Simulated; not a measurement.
# Ca3NAs, PBE: a self-consistent calculation at fixed positions

Program: an electronic-structure code (development build), plane waves with its own PAW datasets. The cell is a known structure type with other elements put in, then strained and with its atoms displaced. It was generated, and needn't be a real material.

## Input

Lengths are in Å, energies in eV and positions fractional. Keys for the starting density, mixing and convergence are left out.

```yaml
crystal:
  lattice:
    - [4.734386, -0.030607, -0.007929]
    - [-0.030607, 4.625094, 0.057384]
    - [-0.007929, 0.057384, 4.637167]
  atoms:
    - { symbol: Ca, position: [0.002653, 0.489687, 0.510836] }
    - { symbol: Ca, position: [0.502759, 0.992669, 0.504578] }
    - { symbol: Ca, position: [0.497568, 0.47794, 0.996893] }
    - { symbol: "N", position: [0.503226, 0.502386, 0.495123] }
    - { symbol: As, position: [0.005522, 0.006866, 0.009017] }
kpoints:
  mp_grid: { grid: [4, 4, 4], shift: [0.0, 0.5, 0.5] }
magnetization:
  spin_polarized: false
scf:
  occupations: { method: gaussian, width: 0.1706 }
  lower_state_search: "off"
hamiltonian:
  pseudopotentials: { kind: paw }
  xc: pbe
basis:
  ecutwfc: 420
```

## Result

- Free energy: -10696.0263 eV per cell, -2139.2053 eV per atom (its zero depends on the PAW datasets)
- Energy extrapolated to zero smearing: -10696.0263 eV per cell
- Valence electrons: 50
- k-points at the start of the run: 32
- Spin: not polarised

Electrons near each atom are the smooth valence density's integral over a sphere (radii in Å: Ca 1.40, N 1.02, As 1.40). The spheres may overlap, only waves up to 11 Å⁻¹ are summed, and the values aren't ionic charges.

| Atom | Electrons |
|---|---|
| Ca 1 | 8.61 |
| Ca 2 | 8.66 |
| Ca 3 | 8.66 |
| N 4 | 4.87 |
| As 5 | 14.04 |

Long-wave Fourier components of the smooth valence density, as the integral over the cell of the density times exp(-iG·r), in electrons:

| h k l | d, Å | Re | Im |
|---|---|---|---|
| 1 0 0 | 4.734 | 0.54 | -0.46 |
| 0 0 1 | 4.636 | 0.55 | 0.01 |
| 0 1 0 | 4.624 | 0.61 | -1.66 |
| 1 -1 0 | 3.329 | 8.65 | 0.21 |
| 1 0 -1 | 3.317 | 8.65 | -0.18 |
| 0 1 1 | 3.315 | 8.65 | -2.10 |
| 1 0 1 | 3.307 | 8.60 | -0.92 |
| 1 1 0 | 3.287 | 8.49 | -0.52 |
| 0 1 -1 | 3.234 | 8.46 | -0.41 |
| 1 -1 -1 | 2.730 | 21.7 | -0.26 |
| 1 1 1 | 2.701 | 21.4 | -0.45 |
| 1 -1 1 | 2.679 | 21.3 | -2.28 |
| 1 1 -1 | 2.662 | 21.2 | 1.57 |
| 2 0 0 | 2.367 | 24.5 | -0.85 |

This state isn't known to be the ground state.
